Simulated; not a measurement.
# Cr3MnGa4, RPBE: a self-consistent calculation at fixed positions

Program: an electronic-structure code (development build), plane waves with its own PAW datasets. The cell is a known structure type with other elements put in, at an estimated volume. It was generated, and needn't be a real material.

## Input

Lengths are in Å, energies in eV and positions fractional. Keys for the starting density, mixing and convergence are left out.

```yaml
crystal:
  lattice:
    - [3.48997185, 0.0, 0.0]
    - [0.0, 3.51618577, 0.0]
    - [0.0, 0.0, 9.51004387]
  atoms:
    - { symbol: Cr, position: [0.5, 0.0, 0.0] }
    - { symbol: Cr, position: [0.0, 0.0, 0.29923] }
    - { symbol: Cr, position: [0.0, 0.0, 0.70077] }
    - { symbol: Mn, position: [0.5, 0.5, 0.5] }
    - { symbol: Ga, position: [0.0, 0.5, 0.1077] }
    - { symbol: Ga, position: [0.0, 0.5, 0.8923] }
    - { symbol: Ga, position: [0.5, 0.5, 0.2214] }
    - { symbol: Ga, position: [0.5, 0.5, 0.7786] }
kpoints:
  mp_grid: { grid: [5, 5, 2], shift: [0.5, 0.0, 0.0] }
magnetization:
  spin_polarized: false
scf:
  occupations: { method: fermi_dirac }
  lower_state_search: "off"
hamiltonian:
  pseudopotentials: { kind: paw }
  xc: rpbe
basis:
  ecutwfc: 420
```

## Result

- Free energy: -29194.1539 eV per cell, -3649.2692 eV per atom (its zero depends on the PAW datasets)
- Energy extrapolated to zero smearing: -29193.9181 eV per cell
- Valence electrons: 109
- k-points at the start of the run: 18
- Spin: not polarised

Electrons near each atom are the smooth valence density's integral over a sphere (radii in Å: Cr 1.40, Mn 1.40, Ga 1.40). The spheres may overlap, only waves up to 11 Å⁻¹ are summed, and the values aren't ionic charges.

| Atom | Electrons |
|---|---|
| Cr 1 | 13.37 |
| Cr 2 | 13.26 |
| Cr 3 | 13.26 |
| Mn 4 | 13.96 |
| Ga 5 | 13.49 |
| Ga 6 | 13.49 |
| Ga 7 | 13.10 |
| Ga 8 | 13.10 |

Long-wave Fourier components of the smooth valence density, as its integral over the cell times exp(-iG·r), in electrons:

| h k l | d, Å | Re | Im |
|---|---|---|---|
| 0 0 1 | 9.510 | 14.6 | 0.00 |
| 0 0 2 | 4.755 | -10.5 | 0.00 |
| 0 1 0 | 3.516 | -19.8 | 0.00 |
| 1 0 0 | 3.490 | -1.04 | 0.00 |
| 0 1 1 | 3.298 | -3.45 | 0.00 |
| 0 1 -1 | 3.298 | -3.45 | 0.00 |
| 1 0 1 | 3.276 | 6.45 | 0.00 |
| 1 0 -1 | 3.276 | 6.45 | 0.00 |
| 0 0 3 | 3.170 | -3.49 | 0.00 |
| 0 1 2 | 2.827 | -2.92 | 0.00 |
| 0 1 -2 | 2.827 | -2.92 | 0.00 |
| 1 0 2 | 2.813 | -13.3 | 0.00 |
| 1 0 -2 | 2.813 | -13.3 | 0.00 |
| 1 1 0 | 2.477 | 17.0 | 0.00 |

This state isn't known to be the ground state.
